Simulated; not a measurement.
# W2Al2B2, r2SCAN: a self-consistent calculation at fixed positions

Program: an electronic-structure code (development build), plane waves with its own PAW datasets. The cell is strained, with displaced atoms. It was generated, and needn't be a real material.

## Input

Lengths are in Å, energies in eV and positions fractional. Keys for the starting density, mixing and convergence are left out.

```yaml
crystal:
  lattice:
    - [3.260265, 0.035649, 0.077084]
    - [1.552714, -6.783027, 0.082209]
    - [-0.074686, 0.019482, -3.085555]
  atoms:
    - { symbol: W, position: [0.975129, 0.152835, 0.733314] }
    - { symbol: W, position: [0.101557, 0.832621, 0.291769] }
    - { symbol: Al, position: [0.276266, 0.405191, 0.249503] }
    - { symbol: Al, position: [0.783992, 0.622313, 0.777318] }
    - { symbol: B, position: [0.472464, 0.082631, 0.316576] }
    - { symbol: B, position: [0.497533, 0.941891, 0.79182] }
kpoints:
  mp_grid: { grid: [6, 3, 6], shift: [0.5, 0.5, 0.5] }
magnetization:
  spin_polarized: false
scf:
  occupations: { method: fermi_dirac }
  lower_state_search: "off"
hamiltonian:
  pseudopotentials: { kind: paw }
  xc: r2scan
basis:
  ecutwfc: 500
```

## Result

- Free energy: -22187.9465 eV per cell, -3697.9911 eV per atom (its zero depends on the PAW datasets)
- Energy extrapolated to zero smearing: -22187.9186 eV per cell
- Valence electrons: 40
- k-points at the start of the run: 54
- Spin: not polarised

Electrons near each atom are the smooth valence density's integral over a sphere (radii in Å: W 1.40, Al 1.40, B 1.15). The spheres may overlap, only waves up to 11 Å⁻¹ are summed, and the values aren't ionic charges.

| Atom | Electrons |
|---|---|
| W 1 | 13.22 |
| W 2 | 13.04 |
| Al 3 | 2.51 |
| Al 4 | 2.73 |
| B 5 | 3.60 |
| B 6 | 3.68 |

Long-wave Fourier components of the smooth valence density, as its integral over the cell times exp(-iG·r), in electrons:

| h k l | d, Å | Re | Im |
|---|---|---|---|
| 0 1 0 | 6.799 | 14.3 | 0.55 |
| 0 2 0 | 3.400 | -4.78 | -1.09 |
| 1 0 0 | 3.184 | 11.3 | -3.86 |
| 1 1 0 | 3.151 | 8.90 | -2.36 |
| 0 0 1 | 3.083 | -2.96 | 0.32 |
| 0 1 -1 | 2.822 | -11.4 | -1.35 |
| 0 1 1 | 2.793 | 8.24 | 0.34 |
| 1 -1 0 | 2.674 | 0.39 | -1.05 |
| 1 2 0 | 2.617 | -1.67 | -0.06 |
| 0 2 -1 | 2.299 | -6.90 | -1.14 |
| 0 2 1 | 2.268 | 8.29 | 0.84 |
| 0 3 0 | 2.266 | -9.17 | -1.45 |
| 1 0 -1 | 2.265 | 2.26 | -0.22 |
| 1 1 -1 | 2.260 | -7.45 | 0.68 |

This state isn't known to be the ground state.
